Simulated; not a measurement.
# Ga4P4, PBE: a self-consistent calculation at fixed positions

Program: an electronic-structure code (development build), plane waves with its own PAW datasets. The cell is a slab in vacuum. It was generated, and needn't be a real material.

## Input

Lengths are in Å, energies in eV and positions fractional. Keys for the starting density, mixing and convergence are left out.

```yaml
crystal:
  lattice:
    - [3.792562, 0.0, 0.0]
    - [-0.009217, -5.370546, 0.0]
    - [0.0, 0.0, 14.627789]
  atoms:
    - { symbol: Ga, position: [0.759069, 0.751807, 0.049025] }
    - { symbol: Ga, position: [0.288012, 0.227191, 0.189424] }
    - { symbol: Ga, position: [0.786551, 0.716216, 0.319253] }
    - { symbol: Ga, position: [0.209635, 0.271145, 0.45395] }
    - { symbol: P, position: [0.163673, 0.010088, 0.064911] }
    - { symbol: P, position: [0.706598, 0.525039, 0.194896] }
    - { symbol: P, position: [0.251742, 0.994314, 0.324817] }
    - { symbol: P, position: [0.768648, 0.535827, 0.452247] }
kpoints:
  mp_grid: { grid: [5, 4, 1], shift: [0.5, 0.0, 0.0] }
magnetization:
  spin_polarized: false
scf:
  occupations: { method: fermi_dirac }
  lower_state_search: "off"
hamiltonian:
  pseudopotentials: { kind: paw }
  xc: pbe
basis:
  ecutwfc: 420
```

## Result

- Free energy: -18152.8609 eV per cell, -2269.1076 eV per atom (its zero depends on the PAW datasets)
- Energy extrapolated to zero smearing: -18152.8198 eV per cell
- Valence electrons: 72
- k-points at the start of the run: 11
- Spin: not polarised

Electrons near each atom are the smooth valence density's integral over a sphere (radii in Å: Ga 1.40, P 1.39). The spheres may overlap, only waves up to 11 Å⁻¹ are summed, and the values aren't ionic charges.

| Atom | Electrons |
|---|---|
| Ga 1 | 12.10 |
| Ga 2 | 12.33 |
| Ga 3 | 12.63 |
| Ga 4 | 12.04 |
| P 5 | 4.72 |
| P 6 | 4.75 |
| P 7 | 4.60 |
| P 8 | 4.68 |

Long-wave Fourier components of the smooth valence density, as its integral over the cell times exp(-iG·r), in electrons:

| h k l | d, Å | Re | Im |
|---|---|---|---|
| 0 0 1 | 14.628 | -1.43 | -43.0 |
| 0 0 2 | 7.314 | 4.06 | 0.56 |
| 0 1 0 | 5.370 | -2.01 | 1.28 |
| 0 1 1 | 5.042 | 7.63 | 12.2 |
| 0 1 -1 | 5.042 | 6.35 | 10.7 |
| 0 0 3 | 4.876 | -0.40 | -13.4 |
| 0 1 2 | 4.329 | -4.00 | -2.27 |
| 0 1 -2 | 4.329 | 2.86 | 3.80 |
| 1 0 0 | 3.793 | 3.97 | 0.65 |
| 1 0 1 | 3.671 | -2.93 | 7.58 |
| 1 0 -1 | 3.671 | -2.98 | 9.05 |
| 0 0 4 | 3.657 | 6.49 | -0.21 |
| 0 1 3 | 3.610 | 6.73 | 29.3 |
| 0 1 -3 | 3.610 | 2.71 | 30.0 |

This state isn't known to be the ground state.
